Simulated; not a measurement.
# ZnPtC6N6, PBE: a self-consistent calculation at fixed positions

Program: an electronic-structure code (development build), plane waves with its own PAW datasets. The cell is strained, with displaced atoms. It was generated, and needn't be a real material.

## Input

Lengths are in Å, energies in eV and positions fractional. Keys for the starting density, mixing and convergence are left out.

```yaml
crystal:
  lattice:
    - [0.07134417, 5.37775454, 5.34558019]
    - [5.38080922, 0.04131716, 5.37560719]
    - [5.37142879, 5.39840111, 0.0506976]
  atoms:
    - { symbol: Zn, position: [0.50444322, 0.49599665, 0.49405735] }
    - { symbol: Pt, position: [0.00231035, 0.00014983, 0.99559039] }
    - { symbol: C, position: [0.1893533, 0.19279382, 0.81464892] }
    - { symbol: C, position: [0.81246472, 0.80732428, 0.18914046] }
    - { symbol: C, position: [0.80999875, 0.19565536, 0.19517608] }
    - { symbol: C, position: [0.188612, 0.80970931, 0.80709351] }
    - { symbol: C, position: [0.18618694, 0.80690496, 0.19441658] }
    - { symbol: C, position: [0.80511222, 0.19663558, 0.80116693] }
    - { symbol: "N", position: [0.28826402, 0.29316777, 0.70649267] }
    - { symbol: "N", position: [0.70313059, 0.70127001, 0.29332218] }
    - { symbol: "N", position: [0.71167209, 0.30038294, 0.29015406] }
    - { symbol: "N", position: [0.29884904, 0.70388963, 0.69932822] }
    - { symbol: "N", position: [0.29576355, 0.70793725, 0.29167007] }
    - { symbol: "N", position: [0.70510933, 0.29897638, 0.70931813] }
kpoints:
  mp_grid: { grid: [3, 3, 3], shift: [0.5, 0.0, 0.0] }
magnetization:
  spin_polarized: false
scf:
  occupations: { method: fermi_dirac }
  lower_state_search: "off"
hamiltonian:
  pseudopotentials: { kind: paw }
  xc: pbe
basis:
  ecutwfc: 420
```

## Result

- Free energy: -19644.4407 eV per cell, -1403.1743 eV per atom (its zero depends on the PAW datasets)
- Energy extrapolated to zero smearing: -19644.4407 eV per cell
- Valence electrons: 84
- k-points at the start of the run: 14
- Spin: not polarised

Electrons near each atom are the smooth valence density's integral over a sphere (radii in Å: Zn 1.40, Pt 1.40, C 1.06, N 1.02). The spheres may overlap, only waves up to 11 Å⁻¹ are summed, and the values aren't ionic charges.

| Atom | Electrons |
|---|---|
| Zn 1 | 11.20 |
| Pt 2 | 17.55 |
| C 3 | 5.07 |
| C 4 | 4.69 |
| C 5 | 4.99 |
| C 6 | 4.74 |
| C 7 | 4.84 |
| C 8 | 5.17 |
| N 9 | 5.57 |
| N 10 | 5.34 |
| N 11 | 5.57 |
| N 12 | 5.36 |
| N 13 | 5.43 |
| N 14 | 5.66 |

Long-wave Fourier components of the smooth valence density, as its integral over the cell times exp(-iG·r), in electrons:

| h k l | d, Å | Re | Im |
|---|---|---|---|
| 1 1 1 | 6.238 | 4.22 | -0.19 |
| 0 1 0 | 6.174 | 4.12 | -0.32 |
| 0 0 1 | 6.159 | 4.76 | -0.03 |
| 1 0 0 | 6.128 | 5.05 | 0.16 |
| 1 0 1 | 5.367 | 43.7 | 0.26 |
| 0 1 1 | 5.340 | 43.8 | 0.89 |
| 1 1 0 | 5.335 | 43.8 | -1.19 |
| 1 1 2 | 3.807 | 13.6 | 1.39 |
| 1 2 1 | 3.803 | 14.1 | 0.40 |
| 2 1 1 | 3.791 | 13.8 | -0.84 |
| 0 1 -1 | 3.777 | 13.7 | -0.82 |
| 1 -1 0 | 3.764 | 14.0 | -0.86 |
| 1 0 -1 | 3.746 | 14.0 | -0.87 |
| 2 1 2 | 3.251 | 2.51 | -0.88 |

This state isn't known to be the ground state.
